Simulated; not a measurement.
# InZr3, a composed functional: a self-consistent calculation at fixed positions

Program: an electronic-structure code (development build), plane waves with its own PAW datasets. The cell is a known structure type with other elements put in, at an estimated volume, with no exact symmetry. It was generated, and needn't be a real material.

## Input

Lengths are in Å, energies in eV and positions fractional. Keys for the starting density, mixing and convergence are left out.

```yaml
crystal:
  lattice:
    - [4.25589187, -0.02006575, 0.09144185]
    - [-0.02006575, 4.51858283, 0.04532603]
    - [0.09144185, 0.04532603, 4.42546783]
  atoms:
    - { symbol: In, position: [0.968474, 0.95362, 0.031647] }
    - { symbol: Zr, position: [0.011625, 0.529725, 0.535933] }
    - { symbol: Zr, position: [0.462221, 0.004279, 0.518743] }
    - { symbol: Zr, position: [0.516507, 0.508955, 0.018783] }
kpoints:
  mp_grid: { grid: [4, 4, 4], shift: [0.0, 0.5, 0.0] }
magnetization:
  spin_polarized: false
scf:
  occupations: { method: cold, width: 0.0535 }
  lower_state_search: "off"
hamiltonian:
  pseudopotentials: { kind: paw }
  xc: { exchange: r2scan, correlation: pbe }
basis:
  ecutwfc: 500
```

## Result

- Free energy: -18195.2789 eV per cell, -4548.8197 eV per atom (its zero depends on the PAW datasets)
- Energy extrapolated to zero smearing: -18195.2786 eV per cell
- Valence electrons: 49
- k-points at the start of the run: 32
- Spin: not polarised

Electrons near each atom are the smooth valence density's integral over a sphere (radii in Å: In 1.40, Zr 1.40). The spheres may overlap, only waves up to 11 Å⁻¹ are summed, and the values aren't ionic charges.

| Atom | Electrons |
|---|---|
| In 1 | 11.78 |
| Zr 2 | 10.17 |
| Zr 3 | 10.10 |
| Zr 4 | 10.14 |

Long-wave Fourier components of the smooth valence density, as its integral over the cell times exp(-iG·r), in electrons:

| h k l | d, Å | Re | Im |
|---|---|---|---|
| 0 1 0 | 4.518 | 1.14 | 4.79 |
| 0 0 1 | 4.422 | 1.46 | -0.06 |
| 1 0 0 | 4.253 | 1.54 | 0.22 |
| 0 1 1 | 3.193 | 1.34 | 0.17 |
| 1 0 1 | 3.132 | 2.12 | 3.91 |
| 0 1 -1 | 3.128 | 0.86 | 3.01 |
| 1 -1 0 | 3.112 | 1.97 | -3.29 |
| 1 1 0 | 3.082 | 1.11 | 2.97 |
| 1 0 -1 | 3.002 | 0.87 | 4.01 |
| 1 1 1 | 2.583 | 19.9 | -1.27 |
| 1 -1 1 | 2.565 | 20.4 | -2.50 |
| 1 -1 -1 | 2.525 | 19.7 | 4.29 |
| 1 1 -1 | 2.477 | 18.1 | 5.05 |
| 0 2 0 | 2.259 | 16.1 | 0.93 |

This state isn't known to be the ground state.
